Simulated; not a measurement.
# Mg6Pt2B, PBE: a self-consistent calculation at fixed positions

Program: an electronic-structure code (development build), plane waves with its own PAW datasets. The cell is a crystal's, with a point defect. It was generated, and needn't be a real material.

## Input

Lengths are in Å, energies in eV and positions fractional. Keys for the starting density, mixing and convergence are left out.

```yaml
crystal:
  lattice:
    - [4.685862, 0.01505, 0.037707]
    - [-2.329898, 4.050473, -0.099069]
    - [0.06856, -0.168411, 8.330043]
  atoms:
    - { symbol: Mg, position: [0.994251, 0.006094, 0.247808] }
    - { symbol: Mg, position: [0.009974, 0.981545, 0.738878] }
    - { symbol: Pt, position: [0.306015, 0.6352, 0.256173] }
    - { symbol: Pt, position: [0.696612, 0.331462, 0.757686] }
    - { symbol: Mg, position: [0.345305, 0.668575, 0.577051] }
    - { symbol: Mg, position: [0.65876, 0.322586, 0.089222] }
    - { symbol: Mg, position: [0.354544, 0.682851, 0.915476] }
    - { symbol: Mg, position: [0.679045, 0.324505, 0.419333] }
    - { symbol: B, position: [0.841124, 0.946367, 0.009294] }
kpoints:
  mp_grid: { grid: [5, 5, 2], shift: [0.5, 0.5, 0.0] }
magnetization:
  spin_polarized: false
scf:
  occupations: { method: fermi_dirac, width: 0.0677 }
  lower_state_search: "off"
hamiltonian:
  pseudopotentials: { kind: paw }
  xc: pbe
basis:
  ecutwfc: 420
```

## Result

- Free energy: -36746.2303 eV per cell, -4082.9145 eV per atom (its zero depends on the PAW datasets)
- Energy extrapolated to zero smearing: -36746.2054 eV per cell
- Valence electrons: 99
- k-points at the start of the run: 26
- Spin: not polarised

Electrons near each atom are the smooth valence density's integral over a sphere (radii in Å: Mg 1.40, Pt 1.40, B 1.15). The spheres may overlap, only waves up to 11 Å⁻¹ are summed, and the values aren't ionic charges.

| Atom | Electrons |
|---|---|
| Mg 1 | 9.33 |
| Mg 2 | 9.16 |
| Pt 3 | 16.98 |
| Pt 4 | 16.96 |
| Mg 5 | 9.00 |
| Mg 6 | 9.06 |
| Mg 7 | 9.14 |
| Mg 8 | 8.99 |
| B 9 | 2.55 |

Long-wave Fourier components of the smooth valence density, as its integral over the cell times exp(-iG·r), in electrons:

| h k l | d, Å | Re | Im |
|---|---|---|---|
| 0 0 1 | 8.324 | 1.92 | -0.62 |
| 0 0 2 | 4.162 | -25.3 | 0.79 |
| 1 0 0 | 4.069 | -9.21 | 2.58 |
| 0 1 0 | 4.056 | -12.1 | -0.40 |
| 1 -1 0 | 4.045 | -14.3 | 3.21 |
| 0 1 -1 | 3.705 | -3.68 | -2.27 |
| 1 -1 1 | 3.688 | 11.3 | -1.79 |
| 1 0 -1 | 3.664 | 10.0 | 2.95 |
| 1 0 1 | 3.647 | -10.6 | 1.91 |
| 1 -1 -1 | 3.590 | -7.92 | 1.40 |
| 0 1 1 | 3.590 | 7.82 | 2.04 |
| 0 1 -2 | 2.965 | -6.22 | 3.75 |
| 1 -1 2 | 2.952 | -8.94 | -1.88 |
| 1 0 -2 | 2.918 | -13.7 | 2.72 |

This state isn't known to be the ground state.
